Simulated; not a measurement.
# Fe2O3Tl2, r2SCAN: a self-consistent calculation at fixed positions

Program: an electronic-structure code (development build), plane waves with its own PAW datasets. The cell is a crystal's, with a point defect. It was generated, and needn't be a real material.

## Input

Lengths are in Å, energies in eV and positions fractional. Keys for the starting density, mixing and convergence are left out.

```yaml
crystal:
  lattice:
    - [5.50227, 0.000338, 0.036725]
    - [-2.750842, 4.707983, -0.034435]
    - [0.032044, -3.155057, 4.844322]
  atoms:
    - { symbol: Fe, position: [0.361341, 0.745045, 0.134542] }
    - { symbol: Fe, position: [0.628185, 0.258342, 0.891676] }
    - { symbol: O, position: [0.48689, 0.005789, 0.494743] }
    - { symbol: O, position: [0.508783, 0.005285, 0.000402] }
    - { symbol: O, position: [0.006203, 0.493555, 0.988272] }
    - { symbol: Tl, position: [0.109637, 0.256621, 0.373609] }
    - { symbol: Tl, position: [0.844301, 0.726816, 0.635772] }
kpoints:
  mp_grid: { grid: [4, 5, 4], shift: [0.0, 0.5, 0.0] }
magnetization:
  spin_polarized: false
scf:
  occupations: { method: methfessel_paxton, width: 0.0199 }
  lower_state_search: "off"
hamiltonian:
  pseudopotentials: { kind: paw }
  xc: r2scan
basis:
  ecutwfc: 500
```

## Result

- Free energy: -33588.9898 eV per cell, -4798.4271 eV per atom (its zero depends on the PAW datasets)
- Energy extrapolated to zero smearing: -33588.9898 eV per cell
- Valence electrons: 76
- k-points at the start of the run: 42
- Spin: not polarised

Electrons near each atom are the smooth valence density's integral over a sphere (radii in Å: Fe 1.40, O 0.95, Tl 1.40). The spheres may overlap, only waves up to 11 Å⁻¹ are summed, and the values aren't ionic charges.

| Atom | Electrons |
|---|---|
| Fe 1 | 17.43 |
| Fe 2 | 17.21 |
| O 3 | 5.67 |
| O 4 | 5.81 |
| O 5 | 5.85 |
| Tl 6 | 11.14 |
| Tl 7 | 11.14 |

Long-wave Fourier components of the smooth valence density, as its integral over the cell times exp(-iG·r), in electrons:

| h k l | d, Å | Re | Im |
|---|---|---|---|
| 0 0 1 | 4.833 | 11.8 | -1.05 |
| 1 0 0 | 4.526 | -10.8 | 0.90 |
| 1 -1 0 | 4.494 | -22.3 | 0.24 |
| 0 1 -1 | 4.487 | -9.79 | 0.18 |
| 1 -1 1 | 4.001 | -4.50 | 1.04 |
| 1 0 -1 | 3.959 | 7.30 | 0.29 |
| 0 1 0 | 3.936 | 2.36 | -0.62 |
| 1 0 1 | 2.893 | -31.1 | 0.52 |
| 0 1 -2 | 2.882 | -30.6 | -4.99 |
| 1 -1 -1 | 2.861 | -39.0 | -3.23 |
| 2 -1 0 | 2.751 | 37.7 | 5.60 |
| 1 1 -1 | 2.727 | 29.2 | 5.70 |
| 1 -2 1 | 2.726 | 37.6 | 0.08 |
| 1 -1 2 | 2.492 | -6.86 | -2.80 |

This state isn't known to be the ground state.
